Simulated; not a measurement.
# Si2Ru2Er, BLYP: a self-consistent calculation at fixed positions

Program: an electronic-structure code (development build), plane waves with its own PAW datasets. The cell is strained, with displaced atoms. It was generated, and needn't be a real material.

## Input

Lengths are in Å, energies in eV and positions fractional. Keys for the starting density, mixing and convergence are left out.

```yaml
crystal:
  lattice:
    - [0.027213, 3.88839, -0.016547]
    - [3.919051, 0.027213, 0.073185]
    - [1.883941, 1.977967, -4.775903]
  atoms:
    - { symbol: Si, position: [0.374643, 0.422073, 0.260792] }
    - { symbol: Si, position: [0.58652, 0.586124, 0.770083] }
    - { symbol: Ru, position: [0.754552, 0.262648, 0.513844] }
    - { symbol: Ru, position: [0.274591, 0.753165, 0.48271] }
    - { symbol: Er, position: [0.006363, 0.001754, 0.018072] }
kpoints:
  mp_grid: { grid: [5, 5, 4], shift: [0.0, 0.0, 0.0] }
magnetization:
  spin_polarized: false
scf:
  occupations: { method: tetrahedron }
  lower_state_search: "off"
hamiltonian:
  pseudopotentials: { kind: paw }
  xc: blyp
basis:
  ecutwfc: 420
```

## Result

- Free energy: -25172.9888 eV per cell, -5034.5978 eV per atom (its zero depends on the PAW datasets)
- Valence electrons: 62
- k-points at the start of the run: 51
- Spin: not polarised

Electrons near each atom are the smooth valence density's integral over a sphere (radii in Å: Si 1.40, Ru 1.40, Er 1.40). The spheres may overlap, only waves up to 11 Å⁻¹ are summed, and the values aren't ionic charges.

| Atom | Electrons |
|---|---|
| Si 1 | 4.92 |
| Si 2 | 4.43 |
| Ru 3 | 15.85 |
| Ru 4 | 15.92 |
| Er 5 | 20.21 |

Long-wave Fourier components of the smooth valence density, as its integral over the cell times exp(-iG·r), in electrons:

| h k l | d, Å | Re | Im |
|---|---|---|---|
| 0 0 1 | 4.802 | -7.71 | -2.39 |
| 0 1 0 | 3.675 | 12.6 | -0.06 |
| 1 0 1 | 3.615 | 13.0 | -2.48 |
| 1 0 0 | 3.593 | 12.1 | -0.87 |
| 0 1 1 | 3.580 | 17.2 | -1.90 |
| 1 1 1 | 2.779 | -2.55 | 0.10 |
| 1 -1 0 | 2.740 | -2.36 | 0.65 |
| 0 1 -1 | 2.525 | 12.3 | 1.40 |
| 1 0 2 | 2.482 | 15.2 | -3.56 |
| 1 0 -1 | 2.461 | 15.7 | 0.81 |
| 0 1 2 | 2.434 | 9.49 | -3.04 |
| 1 1 0 | 2.427 | 28.1 | -2.77 |
| 1 -1 1 | 2.414 | 27.7 | -2.24 |
| 0 0 2 | 2.401 | 25.8 | -2.22 |

This state isn't known to be the ground state.
